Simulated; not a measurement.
# F6Cr2K2, PBE +U: a self-consistent calculation at fixed positions

Program: an electronic-structure code (development build), plane waves with its own PAW datasets. The cell matches entry 4124106 of the Crystallography Open Database, at 0.987 times its volume per atom.

## Input

Lengths are in Å, energies in eV and positions fractional. Keys for the starting density, mixing and convergence are left out.

```yaml
crystal:
  lattice:
    - [-0.37355, 5.798415, 0.0]
    - [2.714085, 2.899207, 4.269553]
    - [2.714085, 2.899207, -4.269553]
  atoms:
    - { symbol: F, position: [0.963, 0.239, 0.239] }
    - { symbol: F, position: [0.037, 0.761, 0.761] }
    - { symbol: F, position: [0.5, 0.2305, 0.7695] }
    - { symbol: F, position: [0.5, 0.7695, 0.2305] }
    - { symbol: F, position: [0.442, 0.278, 0.278] }
    - { symbol: F, position: [0.558, 0.722, 0.722] }
    - { symbol: Cr, position: [0.5, 0.5, 0.5] }
    - { symbol: K, position: [0.0, 0.2516, 0.7484] }
    - { symbol: K, position: [0.0, 0.7484, 0.2516] }
    - { symbol: Cr, position: [0.5, 0.0, 0.0] }
kpoints:
  mp_grid: { grid: [4, 4, 4], shift: [0.5, 0.5, 0.5] }
magnetization:
  spin_polarized: true
scf:
  occupations: { method: fermi_dirac }
hamiltonian:
  pseudopotentials: { kind: paw }
  xc: pbe
  hubbard:
    projectors: all-electron-ortho-atomic
    sites: [{ species: Cr, l: d, u_eff: 6.48 }]
    double_counting: amf
basis:
  ecutwfc: 420
```

## Result

- Free energy: -14698.8633 eV per cell, -1469.8863 eV per atom (its zero depends on the PAW datasets)
- Energy extrapolated to zero smearing: -14698.8633 eV per cell
- Valence electrons: 88
- k-points at the start of the run: 32 (the crystal's symmetry wasn't imposed)
- Spin: collinear, with every site's spin moment under 0.01 μB

Electrons near each atom are the smooth valence density's integral over a sphere (radii in Å: F 0.96, Cr 1.40, K 1.40). The spheres may overlap, only waves up to 11 Å⁻¹ are summed, and the values aren't ionic charges.

| Atom | Electrons |
|---|---|
| F 1 | 6.74 |
| F 2 | 6.74 |
| F 3 | 6.74 |
| F 4 | 6.74 |
| F 5 | 6.77 |
| F 6 | 6.77 |
| Cr 7 | 13.41 |
| K 8 | 7.83 |
| K 9 | 7.83 |
| Cr 10 | 13.48 |

Long-wave Fourier components of the smooth valence density, as its integral over the cell times exp(-iG·r), in electrons:

| h k l | d, Å | Re | Im |
|---|---|---|---|
| 1 0 1 | 4.797 | -0.30 | 0.00 |
| 1 1 0 | 4.797 | -0.30 | 0.00 |
| 0 0 1 | 4.792 | 0.08 | 0.00 |
| 0 1 0 | 4.792 | 0.09 | 0.00 |
| 0 1 -1 | 4.270 | 22.2 | 0.00 |
| 1 0 0 | 4.235 | -21.2 | 0.00 |
| 1 1 1 | 3.971 | -20.6 | 0.00 |
| 1 1 -1 | 3.007 | -17.6 | 0.00 |
| 1 -1 1 | 3.007 | -17.6 | 0.00 |
| 1 0 2 | 2.908 | -16.8 | 0.00 |
| 1 2 0 | 2.908 | -16.8 | 0.00 |
| 2 1 1 | 2.899 | 19.9 | 0.00 |
| 0 1 1 | 2.895 | 18.0 | 0.00 |
| 1 2 -1 | 2.555 | 4.98 | 0.00 |

This state isn't known to be the ground state.
